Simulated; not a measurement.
# CuCd2P2O7, r2SCAN +U: a self-consistent calculation at fixed positions

Program: an electronic-structure code (development build), plane waves with its own PAW datasets. The cell is a crystal's, with a point defect. It was generated, and needn't be a real material.

## Input

Lengths are in Å, energies in eV and positions fractional. Keys for the starting density, mixing and convergence are left out.

```yaml
crystal:
  lattice:
    - [4.828367, -0.011082, -0.011996]
    - [1.915398, 5.299482, 0.005462]
    - [0.41267, 1.816456, 6.484325]
  atoms:
    - { symbol: Cu, position: [0.006655, 0.996558, 0.015141] }
    - { symbol: Cd, position: [0.2942, 0.287192, 0.324755] }
    - { symbol: Cd, position: [0.71522, 0.71855, 0.698367] }
    - { symbol: P, position: [0.372334, 0.329218, 0.790758] }
    - { symbol: P, position: [0.615554, 0.666884, 0.213359] }
    - { symbol: O, position: [0.77835, 0.382694, 0.340711] }
    - { symbol: O, position: [0.215121, 0.603744, 0.685146] }
    - { symbol: O, position: [0.313338, 0.684641, 0.16295] }
    - { symbol: O, position: [0.684957, 0.308931, 0.828447] }
    - { symbol: O, position: [0.779064, 0.780493, 0.008981] }
    - { symbol: O, position: [0.377327, 0.146948, 0.650141] }
    - { symbol: O, position: [0.618833, 0.86971, 0.343017] }
kpoints:
  mp_grid: { grid: [4, 4, 3], shift: [0.0, 0.0, 0.0] }
magnetization:
  spin_polarized: false
scf:
  occupations: { method: fermi_dirac }
  lower_state_search: "off"
hamiltonian:
  pseudopotentials: { kind: paw }
  xc: r2scan
  hubbard:
    projectors: all-electron-ortho-atomic
    sites: [{ species: Cu, l: d, u_eff: 4.58 }]
basis:
  ecutwfc: 500
```

## Result

- Free energy: -28666.3769 eV per cell, -2388.8647 eV per atom (its zero depends on the PAW datasets)
- Energy extrapolated to zero smearing: -28666.3192 eV per cell
- Valence electrons: 111
- k-points at the start of the run: 26
- Spin: not polarised

Electrons near each atom are the smooth valence density's integral over a sphere (radii in Å: Cu 1.40, Cd 1.40, P 1.39, O 0.95). The spheres may overlap, only waves up to 11 Å⁻¹ are summed, and the values aren't ionic charges.

| Atom | Electrons |
|---|---|
| Cu 1 | 18.70 |
| Cd 2 | 18.59 |
| Cd 3 | 18.56 |
| P 4 | 8.75 |
| P 5 | 9.22 |
| O 6 | 5.86 |
| O 7 | 5.95 |
| O 8 | 6.00 |
| O 9 | 5.93 |
| O 10 | 5.86 |
| O 11 | 5.88 |
| O 12 | 5.81 |

Eigenvalues of the Hubbard occupation matrices (for one spin):

- Cu 1 3d: 0.88 0.98 0.99 1.00 1.00

Long-wave Fourier components of the smooth valence density, as its integral over the cell times exp(-iG·r), in electrons:

| h k l | d, Å | Re | Im |
|---|---|---|---|
| 0 0 1 | 6.482 | 5.12 | -0.51 |
| 0 1 0 | 5.104 | 2.20 | 4.97 |
| 0 1 1 | 4.675 | 2.64 | 6.66 |
| 1 0 0 | 4.541 | -4.42 | 4.54 |
| 1 1 0 | 4.154 | -13.3 | 3.87 |
| 1 1 1 | 3.837 | 29.1 | -2.33 |
| 1 0 -1 | 3.788 | 37.5 | 5.78 |
| 1 0 1 | 3.654 | 2.76 | 4.62 |
| 0 1 -1 | 3.567 | 30.6 | 10.1 |
| 0 0 2 | 3.241 | -16.4 | 0.13 |
| 1 1 -1 | 3.235 | 27.7 | 3.20 |
| 0 1 2 | 3.151 | 51.2 | -2.27 |
| 1 -1 0 | 2.939 | 35.5 | -0.83 |
| 1 -1 -1 | 2.880 | 1.38 | 0.59 |

This state isn't known to be the ground state.
